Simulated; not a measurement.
# Co2N4H2, PBE: a self-consistent calculation at fixed positions

Program: an electronic-structure code (development build), plane waves with its own PAW datasets. The cell is a known structure type with other elements put in, at an estimated volume. It was generated, and needn't be a real material.

## Input

Lengths are in Å, energies in eV and positions fractional. Keys for the starting density, mixing and convergence are left out.

```yaml
crystal:
  lattice:
    - [-3.837581, 0.0, 0.0]
    - [0.0, 0.0, 3.034366]
    - [0.0, 6.148062, 1.517183]
  atoms:
    - { symbol: Co, position: [0.75, 0.19, 0.62] }
    - { symbol: Co, position: [0.25, 0.81, 0.38] }
    - { symbol: "N", position: [0.75, 0.81, 0.38] }
    - { symbol: "N", position: [0.25, 0.19, 0.62] }
    - { symbol: "N", position: [0.75, 0.577, 0.846] }
    - { symbol: "N", position: [0.25, 0.423, 0.154] }
    - { symbol: H, position: [0.0, 0.0, 0.0] }
    - { symbol: H, position: [0.5, 0.0, 0.0] }
kpoints:
  mp_grid: { grid: [5, 6, 3], shift: [0.5, 0.5, 0.5] }
magnetization:
  spin_polarized: false
scf:
  occupations: { method: fermi_dirac }
  lower_state_search: "off"
hamiltonian:
  pseudopotentials: { kind: paw }
  xc: pbe
basis:
  ecutwfc: 420
```

## Result

- Free energy: -11808.2674 eV per cell, -1476.0334 eV per atom (its zero depends on the PAW datasets)
- Energy extrapolated to zero smearing: -11808.1670 eV per cell
- Valence electrons: 56
- k-points at the start of the run: 27
- Spin: not polarised

Electrons near each atom are the smooth valence density's integral over a sphere (radii in Å: Co 1.39, N 1.02, H 0.66). The spheres may overlap, only waves up to 11 Å⁻¹ are summed, and the values aren't ionic charges.

| Atom | Electrons |
|---|---|
| Co 1 | 17.27 |
| Co 2 | 17.27 |
| N 3 | 4.67 |
| N 4 | 4.67 |
| N 5 | 4.38 |
| N 6 | 4.38 |
| H 7 | 0.38 |
| H 8 | 0.38 |

Long-wave Fourier components of the smooth valence density, as its integral over the cell times exp(-iG·r), in electrons:

| h k l | d, Å | Re | Im |
|---|---|---|---|
| 0 0 1 | 6.148 | -22.5 | 0.00 |
| 1 0 1 | 3.255 | -18.6 | 0.00 |
| 1 0 -1 | 3.255 | 18.6 | 0.00 |
| 0 0 2 | 3.074 | 0.72 | 0.00 |
| 0 1 0 | 2.946 | 6.78 | 0.00 |
| 0 1 1 | 2.946 | 6.78 | 0.00 |
| 0 1 2 | 2.439 | -24.7 | 0.00 |
| 0 1 -1 | 2.439 | -24.7 | 0.00 |
| 1 0 2 | 2.399 | 11.8 | 0.00 |
| 1 0 -2 | 2.399 | -11.8 | 0.00 |
| 1 1 0 | 2.337 | 13.0 | 0.00 |
| 1 1 1 | 2.337 | -13.0 | 0.00 |
| 1 -1 0 | 2.337 | -13.0 | 0.00 |
| 1 -1 -1 | 2.337 | 13.0 | 0.00 |

This state isn't known to be the ground state.
